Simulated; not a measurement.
# Mg2Dy4Si4, PBE: a self-consistent calculation at fixed positions

Program: an electronic-structure code (development build), plane waves with its own PAW datasets. The cell matches entry 1536974 of the Crystallography Open Database, at 0.992 times its volume per atom.

## Input

Lengths are in Å, energies in eV and positions fractional. Keys for the starting density, mixing and convergence are left out.

```yaml
crystal:
  lattice:
    - [7.11812955, 0.0, 0.0]
    - [0.0, 7.11812955, 0.0]
    - [0.0, 0.0, 4.17874141]
  atoms:
    - { symbol: Mg, position: [0.0, 0.0, 0.0] }
    - { symbol: Mg, position: [0.5, 0.5, 0.0] }
    - { symbol: Dy, position: [0.1782, 0.6782, 0.5], spin: 5.0 }
    - { symbol: Dy, position: [0.3218, 0.1782, 0.5], spin: 5.0 }
    - { symbol: Dy, position: [0.8218, 0.3218, 0.5], spin: 5.0 }
    - { symbol: Dy, position: [0.6782, 0.8218, 0.5], spin: 5.0 }
    - { symbol: Si, position: [0.38163, 0.88163, 0.0] }
    - { symbol: Si, position: [0.11837, 0.38163, 0.0] }
    - { symbol: Si, position: [0.61837, 0.11837, 0.0] }
    - { symbol: Si, position: [0.88163, 0.61837, 0.0] }
kpoints:
  mp_grid: { grid: [3, 3, 4], shift: [0.0, 0.0, 0.5] }
magnetization:
  spin_polarized: true
scf:
  occupations: { method: gaussian, width: 0.014 }
hamiltonian:
  pseudopotentials: { kind: paw }
  xc: pbe
basis:
  ecutwfc: 420
```

## Result

- Free energy: -48818.4792 eV per cell, -4881.8479 eV per atom (its zero depends on the PAW datasets)
- Energy extrapolated to zero smearing: -48818.4772 eV per cell
- Valence electrons: 116
- k-points at the start of the run: 18 (the crystal's symmetry wasn't imposed)
- Spin: collinear
- Total spin moment of the cell: about 19.2 μB

Electrons near each atom are the smooth valence density's integral over a sphere (radii in Å: Mg 1.40, Dy 1.40, Si 1.40). The spheres may overlap, only waves up to 11 Å⁻¹ are summed, and the values aren't ionic charges. The spin moments are the program's own, from other spheres that don't overlap.

| Atom | Electrons | Spin moment, μB |
|---|---|---|
| Mg 1 | 9.00 | 0.01 |
| Mg 2 | 9.00 | 0.01 |
| Dy 3 | 17.86 | 4.72 |
| Dy 4 | 17.86 | 4.72 |
| Dy 5 | 17.86 | 4.72 |
| Dy 6 | 17.86 | 4.72 |
| Si 7 | 3.46 | 0.00 |
| Si 8 | 3.46 | 0.00 |
| Si 9 | 3.46 | 0.00 |
| Si 10 | 3.46 | 0.00 |

Long-wave Fourier components of the smooth valence density, as its integral over the cell times exp(-iG·r), in electrons:

| h k l | d, Å | Re | Im |
|---|---|---|---|
| 1 1 0 | 5.033 | -1.07 | 0.00 |
| 1 -1 0 | 5.033 | -1.07 | 0.00 |
| 0 0 1 | 4.179 | -36.4 | 0.00 |
| 0 2 0 | 3.559 | -19.0 | 0.00 |
| 2 0 0 | 3.559 | -19.0 | 0.00 |
| 1 1 1 | 3.215 | 21.8 | 0.00 |
| 1 1 -1 | 3.215 | 21.8 | 0.00 |
| 1 -1 1 | 3.215 | 21.8 | 0.00 |
| 1 -1 -1 | 3.215 | 21.8 | 0.00 |
| 1 2 0 | 3.183 | -33.3 | 0.00 |
| 1 -2 0 | 3.183 | 33.3 | 0.00 |
| 2 1 0 | 3.183 | 33.3 | 0.00 |
| 2 -1 0 | 3.183 | -33.3 | 0.00 |
| 0 2 1 | 2.709 | 42.5 | 0.00 |

This state isn't known to be the ground state. An open f shell has many self-consistent states, and a run often ends in a higher one.
